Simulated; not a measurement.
# Cl6W6B2C2, PBE: a self-consistent calculation at fixed positions

Program: an electronic-structure code (development build), plane waves with its own PAW datasets. The cell is a slab in vacuum. It was generated, and needn't be a real material.

## Input

Lengths are in Å, energies in eV and positions fractional. Keys for the starting density, mixing and convergence are left out.

```yaml
crystal:
  lattice:
    - [10.40841, 0.0, 0.0]
    - [-2.155404, 15.261198, 0.0]
    - [0.0, 0.0, 11.373085]
  atoms:
    - { symbol: Cl, position: [0.591532, 0.517766, 0.077383] }
    - { symbol: Cl, position: [0.402134, 0.879719, 0.118189] }
    - { symbol: W, position: [0.602575, 0.346701, 0.129999] }
    - { symbol: W, position: [0.400873, 0.053046, 0.063844] }
    - { symbol: Cl, position: [0.124081, 0.223647, 0.007832] }
    - { symbol: Cl, position: [0.875379, 0.63848, 0.037331] }
    - { symbol: W, position: [0.811992, 3.3e-05, 0.087693] }
    - { symbol: W, position: [0.186844, 0.398618, 0.111676] }
    - { symbol: Cl, position: [0.631157, 0.193142, 0.020088] }
    - { symbol: Cl, position: [0.362937, 0.668033, 0.027695] }
    - { symbol: W, position: [0.885069, 0.810904, 0.141439] }
    - { symbol: W, position: [0.113322, 0.587404, 0.055405] }
    - { symbol: B, position: [0.034381, 0.962258, 0.089972] }
    - { symbol: B, position: [0.963779, 0.435766, 0.101723] }
    - { symbol: C, position: [0.813249, 0.396607, 0.114876] }
    - { symbol: C, position: [0.181964, 0.00039, 0.084798] }
kpoints:
  mp_grid: { grid: [2, 2, 1], shift: [0.0, 0.0, 0.0] }
magnetization:
  spin_polarized: false
scf:
  occupations: { method: fermi_dirac }
  lower_state_search: "off"
hamiltonian:
  pseudopotentials: { kind: paw }
  xc: pbe
basis:
  ecutwfc: 420
```

## Result

- Free energy: -69555.4968 eV per cell, -4347.2186 eV per atom (its zero depends on the PAW datasets)
- Energy extrapolated to zero smearing: -69554.7809 eV per cell
- Valence electrons: 140
- k-points at the start of the run: 4
- Spin: not polarised

Electrons near each atom are the smooth valence density's integral over a sphere (radii in Å: Cl 1.28, W 1.40, B 1.15, C 1.06). The spheres may overlap, only waves up to 11 Å⁻¹ are summed, and the values aren't ionic charges.

| Atom | Electrons |
|---|---|
| Cl 1 | 6.05 |
| Cl 2 | 6.03 |
| W 3 | 11.82 |
| W 4 | 11.74 |
| Cl 5 | 6.04 |
| Cl 6 | 6.07 |
| W 7 | 11.79 |
| W 8 | 11.73 |
| Cl 9 | 6.08 |
| Cl 10 | 6.04 |
| W 11 | 11.73 |
| W 12 | 11.71 |
| B 13 | 2.65 |
| B 14 | 2.58 |
| C 15 | 3.45 |
| C 16 | 3.44 |

Long-wave Fourier components of the smooth valence density, as its integral over the cell times exp(-iG·r), in electrons:

| h k l | d, Å | Re | Im |
|---|---|---|---|
| 0 1 0 | 15.261 | -3.92 | -3.24 |
| 0 0 1 | 11.373 | 111 | -64.0 |
| 1 0 0 | 10.306 | 6.88 | -0.09 |
| 1 -1 0 | 9.155 | -6.05 | -9.46 |
| 0 1 1 | 9.119 | -3.03 | -1.56 |
| 0 1 -1 | 9.119 | -3.10 | -4.78 |
| 1 1 0 | 8.036 | -8.03 | 22.1 |
| 1 0 1 | 7.637 | 10.2 | -6.81 |
| 1 0 -1 | 7.637 | -0.01 | 0.28 |
| 0 2 0 | 7.631 | 18.6 | 7.32 |
| 1 -1 1 | 7.132 | -15.0 | -7.34 |
| 1 -1 -1 | 7.132 | -0.70 | -4.30 |
| 1 -2 0 | 6.589 | 10.5 | -7.01 |
| 1 1 1 | 6.563 | 5.44 | 18.0 |

This state isn't known to be the ground state.
